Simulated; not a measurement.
# Tm2Cl4, r2SCAN +U: a self-consistent calculation at fixed positions

Program: an electronic-structure code (development build), plane waves with its own PAW datasets. The cell is a known structure type with other elements put in, at an estimated volume. It was generated, and needn't be a real material.

## Input

Lengths are in Å, energies in eV and positions fractional. Keys for the starting density, mixing and convergence are left out.

```yaml
crystal:
  lattice:
    - [3.23341241, 3.23341241, 0.0]
    - [-3.23341241, 3.23341241, 0.0]
    - [0.0, 0.0, 6.46682482]
  atoms:
    - { symbol: Tm, position: [0.0, 0.0, 0.0], spin: 1.0 }
    - { symbol: Tm, position: [0.5, 0.5, 0.5], spin: 1.0 }
    - { symbol: Cl, position: [0.5, 0.0, 0.25] }
    - { symbol: Cl, position: [0.0, 0.5, 0.75] }
    - { symbol: Cl, position: [0.5, 0.0, 0.75] }
    - { symbol: Cl, position: [0.0, 0.5, 0.25] }
kpoints:
  mp_grid: { grid: [4, 4, 3], shift: [0.0, 0.0, 0.5] }
magnetization:
  spin_polarized: true
scf:
  occupations: { method: gaussian, width: 0.0155 }
hamiltonian:
  pseudopotentials: { kind: paw }
  xc: r2scan
  hubbard:
    projectors: all-electron-ortho-atomic
    sites: [{ species: Tm, l: f, u_eff: 4.97 }]
basis:
  ecutwfc: 500
```

## Result

- Free energy: -30194.2957 eV per cell, -5032.3826 eV per atom (its zero depends on the PAW datasets)
- Energy extrapolated to zero smearing: -30194.2957 eV per cell
- Valence electrons: 74
- k-points at the start of the run: 12
- Spin: collinear
- Total spin moment of the cell: about 2.0 μB

Electrons near each atom are the smooth valence density's integral over a sphere (radii in Å: Tm 1.40, Cl 1.28). The spheres may overlap, only waves up to 11 Å⁻¹ are summed, and the values aren't ionic charges. The spin moments are the program's own, from other spheres that don't overlap.

| Atom | Electrons | Spin moment, μB |
|---|---|---|
| Tm 1 | 20.88 | 1.01 |
| Tm 2 | 20.88 | 1.01 |
| Cl 3 | 6.34 | 0.00 |
| Cl 4 | 6.34 | 0.00 |
| Cl 5 | 6.34 | 0.00 |
| Cl 6 | 6.34 | 0.00 |

Long-wave Fourier components of the smooth valence density, as the integral over the cell of the density times exp(-iG·r), in electrons:

| h k l | d, Å | Re | Im |
|---|---|---|---|
| 0 1 1 | 3.734 | 35.4 | 0.00 |
| 0 1 -1 | 3.734 | 35.4 | 0.00 |
| 1 0 1 | 3.734 | 35.4 | 0.00 |
| 1 0 -1 | 3.734 | 35.4 | 0.00 |
| 1 1 0 | 3.233 | 17.4 | 0.00 |
| 0 0 2 | 3.233 | 17.4 | 0.00 |
| 1 -1 0 | 3.233 | 17.4 | 0.00 |
| 0 2 0 | 2.286 | 35.0 | 0.00 |
| 1 1 2 | 2.286 | 35.0 | 0.00 |
| 1 1 -2 | 2.286 | 35.0 | 0.00 |
| 1 -1 2 | 2.286 | 35.0 | 0.00 |
| 1 -1 -2 | 2.286 | 35.0 | 0.00 |
| 2 0 0 | 2.286 | 35.0 | 0.00 |
| 0 1 3 | 1.950 | 23.0 | 0.00 |

This state isn't known to be the ground state. An open f shell has many self-consistent states, and a run often ends in a higher one.
